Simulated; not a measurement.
# Cr2O2Br2, r2SCAN +U with spin-orbit coupling: a self-consistent calculation at fixed positions

Program: an electronic-structure code (development build), plane waves with its own PAW datasets. The cell is strained, with displaced atoms. It was generated, and needn't be a real material.

## Input

Lengths are in Å, energies in eV and positions fractional. Keys for the starting density, mixing and convergence are left out.

```yaml
crystal:
  lattice:
    - [3.89664, -0.012079, -0.000552]
    - [-0.010106, 3.274216, -0.015961]
    - [-0.001195, -0.041286, 8.475991]
  atoms:
    - { symbol: Cr, position: [0.250887, 0.227096, 0.094105], spin: 3, spin_axis: [-0.00014, -0.00487, 0.99999] }
    - { symbol: Cr, position: [0.744909, 0.755551, 0.895672], spin: 3, spin_axis: [-0.00014, -0.00487, 0.99999] }
    - { symbol: O, position: [0.261853, 0.736974, 0.967036] }
    - { symbol: O, position: [0.749458, 0.26402, 0.032152] }
    - { symbol: Br, position: [0.266482, 0.760139, 0.314214] }
    - { symbol: Br, position: [0.750719, 0.217593, 0.681885] }
kpoints:
  mp_grid: { grid: [5, 6, 2], shift: [0.0, 0.5, 0.5] }
magnetization:
  noncollinear: true
  spin_orbit: true
scf:
  occupations: { method: fermi_dirac, width: 0.019 }
hamiltonian:
  pseudopotentials: { kind: paw_fr }
  xc: r2scan
  hubbard:
    projectors: all-electron-ortho-atomic
    sites: [{ species: Cr, l: d, u_eff: 5.1 }]
basis:
  ecutwfc: 500
```

## Result

- Free energy: -13479.0854 eV per cell, -2246.5142 eV per atom (its zero depends on the PAW datasets)
- Energy extrapolated to zero smearing: -13479.0854 eV per cell
- Valence electrons: 54
- k-points at the start of the run: 60
- Spin: spinor wavefunctions
- Total spin moment of the cell: about (0.0, 0.0, 6.0) μB

Electrons near each atom are the smooth valence density's integral over a sphere (radii in Å: Cr 1.40, O 0.95, Br 1.40). The spheres may overlap, only waves up to 11 Å⁻¹ are summed, and the values aren't ionic charges. The spin moments are the program's own, under a smooth weight round each atom that overlaps its neighbours', so an atom can show some of a neighbour's spin and they needn't add up to the total.

| Atom | Electrons | Spin moment (x, y, z), μB |
|---|---|---|
| Cr 1 | 13.72 | 0.00, -0.01, 2.75 |
| Cr 2 | 13.63 | 0.00, -0.01, 2.78 |
| O 3 | 5.84 | 0.00, 0.00, 0.43 |
| O 4 | 5.82 | 0.00, 0.00, 0.39 |
| Br 5 | 6.20 | 0.00, 0.00, -0.03 |
| Br 6 | 6.22 | 0.00, 0.00, -0.01 |

Eigenvalues of the Hubbard occupation matrices (spin and orbital together):

- Cr 1 3d: 0.06 0.07 0.07 0.19 0.22 0.30 0.38 0.98 0.99 0.99
- Cr 2 3d: 0.06 0.07 0.07 0.18 0.23 0.31 0.40 0.98 0.99 0.99

Long-wave Fourier components of the smooth valence density, as its integral over the cell times exp(-iG·r), in electrons:

| h k l | d, Å | Re | Im |
|---|---|---|---|
| 0 0 1 | 8.476 | 27.5 | 0.62 |
| 0 0 2 | 4.238 | 10.4 | 0.36 |
| 1 0 0 | 3.897 | -1.21 | 0.04 |
| 1 0 -1 | 3.541 | 16.0 | -0.57 |
| 1 0 1 | 3.540 | -17.1 | -0.32 |
| 0 1 0 | 3.274 | 1.84 | 0.16 |
| 0 1 -1 | 3.064 | 7.51 | -0.08 |
| 0 1 1 | 3.044 | -6.94 | -0.39 |
| 1 0 -2 | 2.869 | 9.52 | -0.45 |
| 1 0 2 | 2.868 | -9.96 | -1.54 |
| 0 0 3 | 2.825 | 6.74 | -0.27 |
| 0 1 -2 | 2.603 | 21.6 | -0.06 |
| 0 1 2 | 2.579 | -22.3 | -2.12 |
| 1 -1 0 | 2.514 | 4.54 | 0.06 |

This state isn't known to be the ground state.
